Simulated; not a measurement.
# Sr4Pt4Al2, PBE: a self-consistent calculation at fixed positions

Program: an electronic-structure code (development build), plane waves with its own PAW datasets. The cell is a known structure type with other elements put in, then strained and with its atoms displaced. It was generated, and needn't be a real material.

## Input

Lengths are in Å, energies in eV and positions fractional. Keys for the starting density, mixing and convergence are left out.

```yaml
crystal:
  lattice:
    - [-5.113755, -0.009012, 2.956174]
    - [5.116885, 0.006119, 2.961568]
    - [0.012885, 7.63461, 2.955142]
  atoms:
    - { symbol: Sr, position: [0.309934, 0.645898, 0.093952] }
    - { symbol: Sr, position: [0.74721, 0.410761, 0.899378] }
    - { symbol: Sr, position: [0.388183, 0.547832, 0.592144] }
    - { symbol: Sr, position: [0.14381, 0.983937, 0.401472] }
    - { symbol: Pt, position: [0.73915, 0.071115, 0.249319] }
    - { symbol: Pt, position: [0.312189, 0.989511, 0.754153] }
    - { symbol: Pt, position: [0.821022, 0.998675, 0.751403] }
    - { symbol: Pt, position: [0.736395, 0.544305, 0.257163] }
    - { symbol: Al, position: [0.999055, 0.993583, 0.001368] }
    - { symbol: Al, position: [0.762557, 0.248592, 0.497945] }
kpoints:
  mp_grid: { grid: [4, 4, 3], shift: [0.5, 0.5, 0.5] }
magnetization:
  spin_polarized: false
scf:
  occupations: { method: fermi_dirac }
  lower_state_search: "off"
hamiltonian:
  pseudopotentials: { kind: paw }
  xc: pbe
basis:
  ecutwfc: 420
```

## Result

- Free energy: -65352.4755 eV per cell, -6535.2475 eV per atom (its zero depends on the PAW datasets)
- Energy extrapolated to zero smearing: -65352.4032 eV per cell
- Valence electrons: 118
- k-points at the start of the run: 24
- Spin: not polarised

Electrons near each atom are the smooth valence density's integral over a sphere (radii in Å: Sr 1.40, Pt 1.40, Al 1.40). The spheres may overlap, only waves up to 11 Å⁻¹ are summed, and the values aren't ionic charges.

| Atom | Electrons |
|---|---|
| Sr 1 | 8.12 |
| Sr 2 | 8.12 |
| Sr 3 | 8.12 |
| Sr 4 | 8.12 |
| Pt 5 | 17.06 |
| Pt 6 | 17.04 |
| Pt 7 | 17.07 |
| Pt 8 | 17.06 |
| Al 9 | 2.38 |
| Al 10 | 2.45 |

Long-wave Fourier components of the smooth valence density, as its integral over the cell times exp(-iG·r), in electrons:

| h k l | d, Å | Re | Im |
|---|---|---|---|
| 0 0 1 | 7.636 | -0.21 | -0.03 |
| 1 -1 0 | 5.115 | -1.77 | -0.86 |
| 0 1 1 | 4.859 | -4.47 | 22.4 |
| 1 0 0 | 4.858 | -3.49 | 21.2 |
| 0 1 0 | 4.858 | 20.4 | 1.87 |
| 1 0 1 | 4.851 | 21.5 | 5.02 |
| 1 -1 -1 | 4.256 | -8.21 | -1.37 |
| 1 -1 1 | 4.244 | -9.57 | 1.91 |
| 0 0 2 | 3.818 | -41.8 | 2.37 |
| 1 0 -1 | 3.614 | -18.9 | 5.91 |
| 0 1 2 | 3.613 | -19.1 | 10.4 |
| 0 1 -1 | 3.611 | -5.55 | -18.7 |
| 1 0 2 | 3.606 | -9.16 | -18.4 |
| 1 -1 -2 | 3.064 | -14.8 | 1.10 |

This state isn't known to be the ground state.
